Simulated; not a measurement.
# RhTi, r2SCANh: a self-consistent calculation at fixed positions

Program: an electronic-structure code (development build), plane waves with its own PAW datasets. The cell matches entry 1523124 of the Crystallography Open Database, at 1.013 times its volume per atom.

## Input

Lengths are in Å, energies in eV and positions fractional. Keys for the starting density, mixing and convergence are left out.

```yaml
crystal:
  lattice:
    - [3.00079146, 0.0, 0.0]
    - [0.0, 3.00079146, 0.0]
    - [0.0, 0.0, 3.36434116]
  atoms:
    - { symbol: Rh, position: [0.0, 0.0, 0.0], spin: 1.0 }
    - { symbol: Ti, position: [0.5, 0.5, 0.5], spin: 1.0 }
kpoints:
  mp_grid: { grid: [6, 6, 5], shift: [0, 0, 0] }
magnetization:
  spin_polarized: true
scf:
  occupations: { method: fermi_dirac }
hamiltonian:
  pseudopotentials: { kind: paw }
  xc: r2scanh
basis:
  ecutwfc: 500
```

## Result

- Free energy: -8919.9775 eV per cell, -4459.9887 eV per atom (its zero depends on the PAW datasets)
- Energy extrapolated to zero smearing: -8919.9595 eV per cell
- Valence electrons: 29
- k-points at the start of the run: 30
- Spin: collinear, with every site's spin moment under 0.01 μB

Electrons near each atom are the smooth valence density's integral over a sphere (radii in Å: Rh 1.40, Ti 1.40). The spheres may overlap, only waves up to 11 Å⁻¹ are summed, and the values aren't ionic charges.

| Atom | Electrons |
|---|---|
| Rh 1 | 16.43 |
| Ti 2 | 10.94 |

Long-wave Fourier components of the smooth valence density, as its integral over the cell times exp(-iG·r), in electrons:

| h k l | d, Å | Re | Im |
|---|---|---|---|
| 0 0 1 | 3.364 | 3.83 | 0.00 |
| 0 1 0 | 3.001 | 3.54 | 0.00 |
| 1 0 0 | 3.001 | 3.54 | 0.00 |
| 0 1 1 | 2.239 | 13.2 | 0.00 |
| 0 1 -1 | 2.239 | 13.2 | 0.00 |
| 1 0 1 | 2.239 | 13.2 | 0.00 |
| 1 0 -1 | 2.239 | 13.2 | 0.00 |
| 1 1 0 | 2.122 | 12.4 | 0.00 |
| 1 -1 0 | 2.122 | 12.4 | 0.00 |
| 1 1 1 | 1.795 | 1.37 | 0.00 |
| 1 1 -1 | 1.795 | 1.37 | 0.00 |
| 1 -1 1 | 1.795 | 1.37 | 0.00 |
| 1 -1 -1 | 1.795 | 1.37 | 0.00 |
| 0 0 2 | 1.682 | 8.46 | 0.00 |

This state isn't known to be the ground state.
